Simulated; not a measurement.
# SnHfS, a composed functional: a self-consistent calculation at fixed positions

Program: an electronic-structure code (development build), plane waves with its own PAW datasets. The cell is a known structure type with other elements put in, then strained and with its atoms displaced. It was generated, and needn't be a real material.

## Input

Lengths are in Å, energies in eV and positions fractional. Keys for the starting density, mixing and convergence are left out.

```yaml
crystal:
  lattice:
    - [-0.008102, 3.335544, 3.335049]
    - [3.327967, -0.008551, 3.335498]
    - [3.329006, 3.337032, -0.00959]
  atoms:
    - { symbol: Sn, position: [0.443045, 0.519277, 0.592175] }
    - { symbol: Hf, position: [0.961059, 0.001368, 0.012153] }
    - { symbol: S, position: [0.230111, 0.192425, 0.262173] }
kpoints:
  mp_grid: { grid: [5, 5, 5], shift: [0.0, 0.0, 0.0] }
magnetization:
  spin_polarized: false
scf:
  occupations: { method: fermi_dirac }
  lower_state_search: "off"
hamiltonian:
  pseudopotentials: { kind: paw }
  xc: { exchange: r2scan, correlation: pbesol }
basis:
  ecutwfc: 500
```

## Result

- Free energy: -22700.9242 eV per cell, -7566.9747 eV per atom (its zero depends on the PAW datasets)
- Energy extrapolated to zero smearing: -22700.8875 eV per cell
- Valence electrons: 46
- k-points at the start of the run: 63
- Spin: not polarised

Electrons near each atom are the smooth valence density's integral over a sphere (radii in Å: Sn 1.40, Hf 1.40, S 1.32). The spheres may overlap, only waves up to 11 Å⁻¹ are summed, and the values aren't ionic charges.

| Atom | Electrons |
|---|---|
| Sn 1 | 12.29 |
| Hf 2 | 23.69 |
| S 3 | 5.42 |

Long-wave Fourier components of the smooth valence density, as its integral over the cell times exp(-iG·r), in electrons:

| h k l | d, Å | Re | Im |
|---|---|---|---|
| 0 0 1 | 3.859 | 11.3 | 0.30 |
| 0 1 0 | 3.857 | 11.3 | -2.42 |
| 1 0 0 | 3.856 | 10.5 | -2.26 |
| 1 1 1 | 3.844 | 8.91 | 9.81 |
| 1 0 1 | 3.341 | 23.8 | 1.01 |
| 1 1 0 | 3.340 | 23.9 | 4.94 |
| 0 1 1 | 3.333 | 22.1 | -8.15 |
| 0 1 -1 | 2.365 | 21.7 | 4.55 |
| 1 0 -1 | 2.362 | 19.0 | 9.98 |
| 1 -1 0 | 2.362 | 21.1 | 6.16 |
| 2 1 1 | 2.358 | 20.9 | 6.55 |
| 1 1 2 | 2.357 | 19.6 | -3.31 |
| 1 2 1 | 2.356 | 21.0 | 0.40 |
| 1 1 -1 | 2.017 | 8.57 | -0.80 |

This state isn't known to be the ground state.
